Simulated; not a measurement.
# Br2N2Ho4, r2SCAN: a self-consistent calculation at fixed positions

Program: an electronic-structure code (development build), plane waves with its own PAW datasets. The cell is a known structure type with other elements put in, then strained and with its atoms displaced. It was generated, and needn't be a real material.

## Input

Lengths are in Å, energies in eV and positions fractional. Keys for the starting density, mixing and convergence are left out.

```yaml
crystal:
  lattice:
    - [1.786301, 3.134942, 0.001122]
    - [-1.839006, 3.165372, -0.147154]
    - [0.848324, -0.482366, 21.027496]
  atoms:
    - { symbol: Br, position: [0.331758, 0.321558, 0.753515] }
    - { symbol: Br, position: [0.661907, 0.655149, 0.251301] }
    - { symbol: "N", position: [0.000239, 0.00358, 0.999538] }
    - { symbol: "N", position: [0.985795, 0.000751, 0.499234] }
    - { symbol: Ho, position: [0.323537, 0.35965, 0.08524] }
    - { symbol: Ho, position: [0.666451, 0.661389, 0.579522] }
    - { symbol: Ho, position: [0.345082, 0.329249, 0.418313] }
    - { symbol: Ho, position: [0.659893, 0.66537, 0.914429] }
kpoints:
  mp_grid: { grid: [6, 6, 1], shift: [0.0, 0.0, 0.0] }
magnetization:
  spin_polarized: false
scf:
  occupations: { method: fermi_dirac }
  lower_state_search: standard
hamiltonian:
  pseudopotentials: { kind: paw }
  xc: r2scan
basis:
  ecutwfc: 500
```

## Result

- Free energy: -51671.5446 eV per cell, -6458.9431 eV per atom (its zero depends on the PAW datasets)
- Energy extrapolated to zero smearing: -51670.7365 eV per cell
- Valence electrons: 108
- k-points at the start of the run: 20
- Spin: not polarised

Electrons near each atom are the smooth valence density's integral over a sphere (radii in Å: Br 1.40, N 1.02, Ho 1.40). The spheres may overlap, only waves up to 11 Å⁻¹ are summed, and the values aren't ionic charges.

| Atom | Electrons |
|---|---|
| Br 1 | 5.96 |
| Br 2 | 5.96 |
| N 3 | 4.53 |
| N 4 | 4.59 |
| Ho 5 | 18.79 |
| Ho 6 | 18.82 |
| Ho 7 | 18.81 |
| Ho 8 | 18.78 |

Long-wave Fourier components of the smooth valence density, as its integral over the cell times exp(-iG·r), in electrons:

| h k l | d, Å | Re | Im |
|---|---|---|---|
| 0 0 1 | 20.959 | -0.52 | -0.22 |
| 0 0 2 | 10.480 | 36.8 | 0.81 |
| 0 0 3 | 6.986 | -3.66 | -0.06 |
| 0 0 4 | 5.240 | -13.8 | -1.03 |
| 0 0 5 | 4.192 | -2.17 | 0.68 |
| 0 0 6 | 3.493 | -59.0 | -0.53 |
| 0 1 -1 | 3.163 | 16.6 | 0.18 |
| 0 1 0 | 3.155 | -25.9 | 0.52 |
| 1 1 0 | 3.147 | -20.8 | 0.35 |
| 1 1 -1 | 3.133 | -18.6 | 0.83 |
| 1 0 0 | 3.117 | -24.4 | 0.08 |
| 1 0 1 | 3.104 | -17.3 | -1.63 |
| 0 1 -2 | 3.101 | -5.29 | -1.28 |
| 1 1 1 | 3.092 | 20.4 | -0.87 |

This state isn't known to be the ground state.
